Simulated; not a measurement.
# NbPd3, r2SCAN: a self-consistent calculation at fixed positions

Program: an electronic-structure code (development build), plane waves with its own PAW datasets. The cell matches entry 1522416 of the Crystallography Open Database, at 0.967 times its volume per atom.

## Input

Lengths are in Å, energies in eV and positions fractional. Keys for the starting density, mixing and convergence are left out.

```yaml
crystal:
  lattice:
    - [-1.91335987, 1.91335987, 3.93548955]
    - [1.91335987, -1.91335987, 3.93548955]
    - [1.91335987, 1.91335987, -3.93548955]
  atoms:
    - { symbol: Nb, position: [0.0, 0.0, 0.0] }
    - { symbol: Pd, position: [0.75, 0.25, 0.5] }
    - { symbol: Pd, position: [0.25, 0.75, 0.5] }
    - { symbol: Pd, position: [0.5, 0.5, 0.0] }
kpoints:
  mp_grid: { grid: [5, 5, 7], shift: [0.5, 0.5, 0.0] }
magnetization:
  spin_polarized: false
scf:
  occupations: { method: methfessel_paxton, width: 0.0558 }
  lower_state_search: "off"
hamiltonian:
  pseudopotentials: { kind: paw }
  xc: r2scan
basis:
  ecutwfc: 500
```

## Result

- Free energy: -25522.4858 eV per cell, -6380.6214 eV per atom (its zero depends on the PAW datasets)
- Energy extrapolated to zero smearing: -25522.4858 eV per cell
- Valence electrons: 67
- k-points at the start of the run: 54
- Spin: not polarised

Electrons near each atom are the smooth valence density's integral over a sphere (radii in Å: Nb 1.40, Pd 1.40). The spheres may overlap, only waves up to 11 Å⁻¹ are summed, and the values aren't ionic charges.

| Atom | Electrons |
|---|---|
| Nb 1 | 11.36 |
| Pd 2 | 17.64 |
| Pd 3 | 17.64 |
| Pd 4 | 17.66 |

Long-wave Fourier components of the smooth valence density, as its integral over the cell times exp(-iG·r), in electrons:

| h k l | d, Å | Re | Im |
|---|---|---|---|
| 1 1 -1 | 3.936 | -5.26 | 0.00 |
| 0 1 0 | 3.442 | -5.15 | 0.00 |
| 0 1 -1 | 3.442 | -5.15 | 0.00 |
| 1 0 0 | 3.442 | -5.15 | 0.00 |
| 1 0 -1 | 3.442 | -5.15 | 0.00 |
| 1 -1 0 | 2.706 | -4.73 | 0.00 |
| 0 0 1 | 2.706 | -4.74 | 0.00 |
| 0 2 -1 | 2.230 | 30.2 | 0.00 |
| 1 1 0 | 2.230 | 30.2 | 0.00 |
| 2 0 -1 | 2.230 | 30.2 | 0.00 |
| 1 1 -2 | 2.230 | 30.2 | 0.00 |
| 1 2 -1 | 2.164 | -4.05 | 0.00 |
| 1 2 -2 | 2.164 | -4.05 | 0.00 |
| 2 1 -2 | 2.164 | -4.05 | 0.00 |

This state isn't known to be the ground state.
